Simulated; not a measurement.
# ErSe, PBE0: a self-consistent calculation at fixed positions

Program: an electronic-structure code (development build), plane waves with its own PAW datasets. The cell is a known structure type with other elements put in, at an estimated volume. It was generated, and needn't be a real material.

## Input

Lengths are in Å, energies in eV and positions fractional. Keys for the starting density, mixing and convergence are left out.

```yaml
crystal:
  lattice:
    - [0.0, 2.819342, 2.819342]
    - [2.819342, 0.0, 2.819342]
    - [2.819342, 2.819342, 0.0]
  atoms:
    - { symbol: Er, position: [0.0, 0.0, 0.0] }
    - { symbol: Se, position: [0.5, 0.5, 0.5] }
kpoints:
  mp_grid: { grid: [3, 3, 3], shift: [0, 0, 0] }
magnetization:
  spin_polarized: false
scf:
  occupations: { method: fermi_dirac }
hamiltonian:
  pseudopotentials: { kind: paw }
  xc: pbe0
basis:
  ecutwfc: 420
```

## Result

The hybrid ran on the mesh above. Its free energy and density were then corrected to a 6×6×6 mesh, by adding the change that a PBE run showed between the two meshes.

- Free energy: -17556.6385 eV per cell, -8778.3193 eV per atom (its zero depends on the PAW datasets)
- Valence electrons: 38
- Spin: not polarised

Electrons near each atom are the smooth valence density's integral over a sphere (radii in Å: Er 1.40, Se 1.40). The spheres may overlap, only waves up to 11 Å⁻¹ are summed, and the values aren't ionic charges.

| Atom | Electrons |
|---|---|
| Er 1 | 20.19 |
| Se 2 | 15.32 |

Long-wave Fourier components of the smooth valence density, as its integral over the cell times exp(-iG·r), in electrons:

| h k l | d, Å | Re | Im |
|---|---|---|---|
| 0 0 1 | 3.256 | 3.88 | 0.00 |
| 0 1 0 | 3.256 | 3.88 | 0.00 |
| 1 0 0 | 3.256 | 3.88 | 0.00 |
| 1 1 1 | 3.256 | 3.87 | 0.00 |
| 0 1 1 | 2.819 | 24.6 | 0.00 |
| 1 0 1 | 2.819 | 24.6 | 0.00 |
| 1 1 0 | 2.819 | 24.6 | 0.00 |
| 0 1 -1 | 1.994 | 18.0 | 0.00 |
| 1 0 -1 | 1.994 | 18.0 | 0.00 |
| 1 1 2 | 1.994 | 18.1 | 0.00 |
| 1 2 1 | 1.994 | 18.1 | 0.00 |
| 1 -1 0 | 1.994 | 18.0 | 0.00 |
| 2 1 1 | 1.994 | 18.1 | 0.00 |
| 0 1 2 | 1.700 | 1.94 | 0.00 |

This state isn't known to be the ground state.
